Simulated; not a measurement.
# Ag8S3, PBE: a self-consistent calculation at fixed positions

Program: an electronic-structure code (development build), plane waves with its own PAW datasets. The cell is a crystal's, with a point defect. It was generated, and needn't be a real material.

## Input

Lengths are in Å, energies in eV and positions fractional. Keys for the starting density, mixing and convergence are left out.

```yaml
crystal:
  lattice:
    - [4.318855, 0.016185, -0.06577]
    - [0.02644, 7.073069, -0.030402]
    - [-1.457932, -0.039154, 7.994255]
  atoms:
    - { symbol: Ag, position: [0.743387, 0.996534, 0.323571] }
    - { symbol: Ag, position: [0.708738, 0.494317, 0.199756] }
    - { symbol: Ag, position: [0.266396, 0.013619, 0.731463] }
    - { symbol: Ag, position: [0.264451, 0.46751, 0.814022] }
    - { symbol: Ag, position: [0.252126, 0.301763, 0.437417] }
    - { symbol: Ag, position: [0.130992, 0.81866, 0.076973] }
    - { symbol: Ag, position: [0.740667, 0.724655, 0.573341] }
    - { symbol: Ag, position: [0.725225, 0.199375, 0.927404] }
    - { symbol: S, position: [0.348948, 0.243876, 0.123412] }
    - { symbol: S, position: [0.184612, 0.744082, 0.394852] }
    - { symbol: S, position: [0.876032, 0.227208, 0.662634] }
kpoints:
  mp_grid: { grid: [4, 3, 3], shift: [0.0, 0.5, 0.0] }
magnetization:
  spin_polarized: false
scf:
  occupations: { method: fermi_dirac }
hamiltonian:
  pseudopotentials: { kind: paw }
  xc: pbe
total_charge: -1
basis:
  ecutwfc: 420
```

## Result

- Free energy: -63416.9290 eV per cell, -5765.1754 eV per atom (its zero depends on the PAW datasets)
- Energy extrapolated to zero smearing: -63416.8854 eV per cell
- Valence electrons: 171
- k-points at the start of the run: 19
- Spin: not polarised

Electrons near each atom are the smooth valence density's integral over a sphere (radii in Å: Ag 1.40, S 1.32). The spheres may overlap, only waves up to 11 Å⁻¹ are summed, and the values aren't ionic charges.

| Atom | Electrons |
|---|---|
| Ag 1 | 17.96 |
| Ag 2 | 18.00 |
| Ag 3 | 18.14 |
| Ag 4 | 17.95 |
| Ag 5 | 17.92 |
| Ag 6 | 17.90 |
| Ag 7 | 17.97 |
| Ag 8 | 18.18 |
| S 9 | 5.34 |
| S 10 | 5.26 |
| S 11 | 5.48 |

Long-wave Fourier components of the smooth valence density, as its integral over the cell times exp(-iG·r), in electrons:

| h k l | d, Å | Re | Im |
|---|---|---|---|
| 0 0 1 | 7.971 | -1.32 | -0.56 |
| 0 1 0 | 7.073 | 5.46 | -10.3 |
| 0 1 -1 | 5.313 | -11.2 | -9.74 |
| 0 1 1 | 5.268 | 5.47 | -4.10 |
| 1 0 0 | 4.237 | 1.53 | -0.67 |
| 1 0 -1 | 4.085 | -22.7 | -1.50 |
| 0 0 2 | 3.986 | -9.42 | 5.15 |
| 1 1 0 | 3.644 | 0.78 | 14.7 |
| 1 -1 0 | 3.625 | 12.4 | -8.74 |
| 1 1 -1 | 3.552 | 36.2 | 12.4 |
| 0 2 0 | 3.536 | -0.06 | 9.79 |
| 1 -1 -1 | 3.522 | -25.8 | -14.3 |
| 0 1 -2 | 3.485 | -32.9 | 0.77 |
| 1 0 1 | 3.472 | 26.2 | -4.69 |

This state isn't known to be the ground state.
